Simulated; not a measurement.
# Se4Sb2Tl2, PBE: a self-consistent calculation at fixed positions

Program: an electronic-structure code (development build), plane waves with its own PAW datasets. The cell is strained, with displaced atoms. It was generated, and needn't be a real material.

## Input

Lengths are in Å, energies in eV and positions fractional. Keys for the starting density, mixing and convergence are left out.

```yaml
crystal:
  lattice:
    - [4.160776, 0.002088, 0.012311]
    - [0.002248, 4.499893, -0.003115]
    - [0.035342, -0.008307, 11.866082]
  atoms:
    - { symbol: Se, position: [0.956501, 0.458106, 0.25064] }
    - { symbol: Se, position: [0.546003, 0.48921, 0.776662] }
    - { symbol: Se, position: [0.026581, 0.458309, 0.725084] }
    - { symbol: Se, position: [0.464155, 0.500299, 0.229943] }
    - { symbol: Sb, position: [0.994472, 0.043285, 0.021587] }
    - { symbol: Sb, position: [0.537069, 0.927912, 0.506139] }
    - { symbol: Tl, position: [0.475797, 0.572044, 0.026593] }
    - { symbol: Tl, position: [0.023203, 0.549464, 0.505533] }
kpoints:
  mp_grid: { grid: [4, 4, 2], shift: [0.5, 0.5, 0.5] }
magnetization:
  spin_polarized: false
scf:
  occupations: { method: fermi_dirac }
  lower_state_search: "off"
hamiltonian:
  pseudopotentials: { kind: paw }
  xc: pbe
basis:
  ecutwfc: 420
```

## Result

- Free energy: -57725.3980 eV per cell, -7215.6747 eV per atom (its zero depends on the PAW datasets)
- Energy extrapolated to zero smearing: -57725.2905 eV per cell
- Valence electrons: 120
- k-points at the start of the run: 16
- Spin: not polarised

Electrons near each atom are the smooth valence density's integral over a sphere (radii in Å: Se 1.40, Sb 1.40, Tl 1.40). The spheres may overlap, only waves up to 11 Å⁻¹ are summed, and the values aren't ionic charges.

| Atom | Electrons |
|---|---|
| Se 1 | 15.61 |
| Se 2 | 15.40 |
| Se 3 | 15.47 |
| Se 4 | 15.79 |
| Sb 5 | 12.98 |
| Sb 6 | 13.08 |
| Tl 7 | 11.43 |
| Tl 8 | 11.45 |

Long-wave Fourier components of the smooth valence density, as its integral over the cell times exp(-iG·r), in electrons:

| h k l | d, Å | Re | Im |
|---|---|---|---|
| 0 0 1 | 11.866 | 1.75 | -3.32 |
| 0 0 2 | 5.933 | -9.08 | -11.8 |
| 0 1 0 | 4.500 | -48.0 | 1.30 |
| 0 1 -1 | 4.209 | -1.39 | -6.60 |
| 0 1 1 | 4.206 | 0.20 | -5.96 |
| 1 0 0 | 4.161 | 0.44 | 2.37 |
| 0 0 3 | 3.955 | -6.69 | -4.23 |
| 1 0 1 | 3.934 | -2.76 | -1.31 |
| 1 0 -1 | 3.919 | -0.58 | -1.84 |
| 0 1 -2 | 3.588 | 48.9 | 12.3 |
| 0 1 2 | 3.583 | 49.5 | 16.6 |
| 1 0 2 | 3.416 | -2.86 | -5.86 |
| 1 0 -2 | 3.397 | 2.29 | 2.66 |
| 1 1 0 | 3.057 | 1.42 | -9.72 |

This state isn't known to be the ground state.
